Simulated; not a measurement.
# As2Rb2H4O8, a composed functional: a self-consistent calculation at fixed positions

Program: an electronic-structure code (development build), plane waves with its own PAW datasets. The cell is a known structure type with other elements put in, at an estimated volume, with no exact symmetry. It was generated, and needn't be a real material.

## Input

Lengths are in Å, energies in eV and positions fractional. Keys for the starting density, mixing and convergence are left out.

```yaml
crystal:
  lattice:
    - [5.96095827, 0.01146447, 4.32973451]
    - [-0.01224502, 6.06882868, 0.03218399]
    - [-1.59382165, 0.02675964, 4.41699985]
  atoms:
    - { symbol: As, position: [0.243495, 0.748535, 0.291126] }
    - { symbol: As, position: [0.758984, 0.252413, 0.703536] }
    - { symbol: Rb, position: [0.257577, 0.247427, 0.79356] }
    - { symbol: Rb, position: [0.735847, 0.741849, 0.210683] }
    - { symbol: H, position: [0.413932, 0.753032, 0.791181] }
    - { symbol: H, position: [0.581615, 0.248, 0.211829] }
    - { symbol: O, position: [0.39889, 0.747752, 0.993136] }
    - { symbol: O, position: [0.60218, 0.251644, 0.993633] }
    - { symbol: O, position: [0.341516, 0.75234, 0.519894] }
    - { symbol: O, position: [0.664509, 0.247672, 0.47593] }
    - { symbol: H, position: [0.00212, 0.499701, 0.492988] }
    - { symbol: H, position: [0.999823, 0.997738, 0.495211] }
    - { symbol: O, position: [0.132446, 0.548806, 0.285196] }
    - { symbol: O, position: [0.871309, 0.049443, 0.708397] }
    - { symbol: O, position: [0.868364, 0.450089, 0.715658] }
    - { symbol: O, position: [0.129196, 0.951304, 0.285344] }
kpoints:
  mp_grid: { grid: [3, 3, 4], shift: [0.5, 0.0, 0.0] }
magnetization:
  spin_polarized: false
scf:
  occupations: { method: fermi_dirac }
  lower_state_search: "off"
hamiltonian:
  pseudopotentials: { kind: paw }
  xc: { exchange: { b88: 0.69, rpbe: 0.31 }, correlation: pbesol }
basis:
  ecutwfc: 420
```

## Result

- Free energy: -20927.3782 eV per cell, -1307.9611 eV per atom (its zero depends on the PAW datasets)
- Energy extrapolated to zero smearing: -20927.3782 eV per cell
- Valence electrons: 100
- k-points at the start of the run: 19
- Spin: not polarised

Electrons near each atom are the smooth valence density's integral over a sphere (radii in Å: As 1.40, Rb 1.40, H 0.66, O 0.95). The spheres may overlap, only waves up to 11 Å⁻¹ are summed, and the values aren't ionic charges.

| Atom | Electrons |
|---|---|
| As 1 | 20.71 |
| As 2 | 21.09 |
| Rb 3 | 7.48 |
| Rb 4 | 7.48 |
| H 5 | 1.19 |
| H 6 | 0.99 |
| O 7 | 6.26 |
| O 8 | 6.24 |
| O 9 | 6.22 |
| O 10 | 6.28 |
| H 11 | 0.79 |
| H 12 | 0.82 |
| O 13 | 6.23 |
| O 14 | 6.20 |
| O 15 | 6.25 |
| O 16 | 6.18 |

Long-wave Fourier components of the smooth valence density, as its integral over the cell times exp(-iG·r), in electrons:

| h k l | d, Å | Re | Im |
|---|---|---|---|
| 1 0 0 | 7.077 | 0.87 | 0.08 |
| 0 1 0 | 6.069 | -0.48 | -0.07 |
| 1 -1 0 | 4.607 | -32.7 | 0.21 |
| 1 1 0 | 4.606 | 33.1 | -1.13 |
| 0 0 1 | 4.510 | -9.19 | 0.09 |
| 1 0 1 | 4.398 | -32.9 | -0.64 |
| 0 1 1 | 3.639 | 34.0 | 0.49 |
| 0 1 -1 | 3.601 | -34.7 | 0.04 |
| 1 1 1 | 3.579 | -5.57 | -0.01 |
| 1 -1 1 | 3.543 | 6.04 | -0.54 |
| 2 0 0 | 3.538 | -32.6 | 0.09 |
| 1 0 -1 | 3.399 | 15.6 | -0.68 |
| 2 0 1 | 3.259 | -14.3 | -0.18 |
| 2 -1 0 | 3.057 | 10.1 | -0.33 |

This state isn't known to be the ground state.
